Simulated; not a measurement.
# Si2NdMn2, r2SCAN: a self-consistent calculation at fixed positions

Program: an electronic-structure code (development build), plane waves with its own PAW datasets. The cell is a known structure type with other elements put in, at an estimated volume. It was generated, and needn't be a real material.

## Input

Lengths are in Å, energies in eV and positions fractional. Keys for the starting density, mixing and convergence are left out.

```yaml
crystal:
  lattice:
    - [0.0, 3.98287562, 0.0]
    - [3.98287562, 0.0, 0.0]
    - [1.99143732, 1.99143732, -4.98362307]
  atoms:
    - { symbol: Si, position: [0.38, 0.38, 0.24] }
    - { symbol: Si, position: [0.62, 0.62, 0.76] }
    - { symbol: Nd, position: [0.0, 0.0, 0.0] }
    - { symbol: Mn, position: [0.75, 0.25, 0.5] }
    - { symbol: Mn, position: [0.25, 0.75, 0.5] }
kpoints:
  mp_grid: { grid: [5, 5, 4], shift: [0.0, 0.0, 0.0] }
magnetization:
  spin_polarized: true
scf:
  occupations: { method: fermi_dirac }
hamiltonian:
  pseudopotentials: { kind: paw }
  xc: r2scan
basis:
  ecutwfc: 500
```

## Result

- Free energy: -16434.2358 eV per cell, -3286.8472 eV per atom (its zero depends on the PAW datasets)
- Energy extrapolated to zero smearing: -16434.1769 eV per cell
- Valence electrons: 52
- k-points at the start of the run: 51 (the crystal's symmetry wasn't imposed)
- Spin: collinear
- Total spin moment of the cell: about 3.2 μB

Electrons near each atom are the smooth valence density's integral over a sphere (radii in Å: Si 1.40, Nd 1.40, Mn 1.40). The spheres may overlap, only waves up to 11 Å⁻¹ are summed, and the values aren't ionic charges. The spin moments are the program's own, from other spheres that don't overlap.

| Atom | Electrons | Spin moment, μB |
|---|---|---|
| Si 1 | 3.90 | -0.02 |
| Si 2 | 3.90 | -0.01 |
| Nd 3 | 11.62 | 3.09 |
| Mn 4 | 14.77 | 2.98 |
| Mn 5 | 14.78 | -2.97 |

Long-wave Fourier components of the smooth valence density, as its integral over the cell times exp(-iG·r), in electrons:

| h k l | d, Å | Re | Im |
|---|---|---|---|
| 0 0 1 | 4.984 | -15.3 | -0.01 |
| 0 1 0 | 3.699 | 5.63 | 0.01 |
| 1 0 0 | 3.699 | 5.62 | 0.00 |
| 0 1 1 | 3.699 | 5.63 | 0.00 |
| 1 0 1 | 3.699 | 5.62 | 0.00 |
| 1 -1 0 | 2.816 | -12.2 | 0.00 |
| 1 1 1 | 2.816 | -12.2 | 0.00 |
| 0 1 -1 | 2.551 | 6.00 | 0.01 |
| 1 0 -1 | 2.551 | 6.01 | 0.01 |
| 0 1 2 | 2.551 | 6.00 | -0.01 |
| 1 0 2 | 2.551 | 6.01 | -0.01 |
| 0 0 2 | 2.492 | 22.0 | -0.01 |
| 1 1 0 | 2.452 | 22.9 | 0.00 |
| 1 -1 1 | 2.452 | 22.9 | 0.00 |

This state isn't known to be the ground state. An open f shell has many self-consistent states, and a run often ends in a higher one.
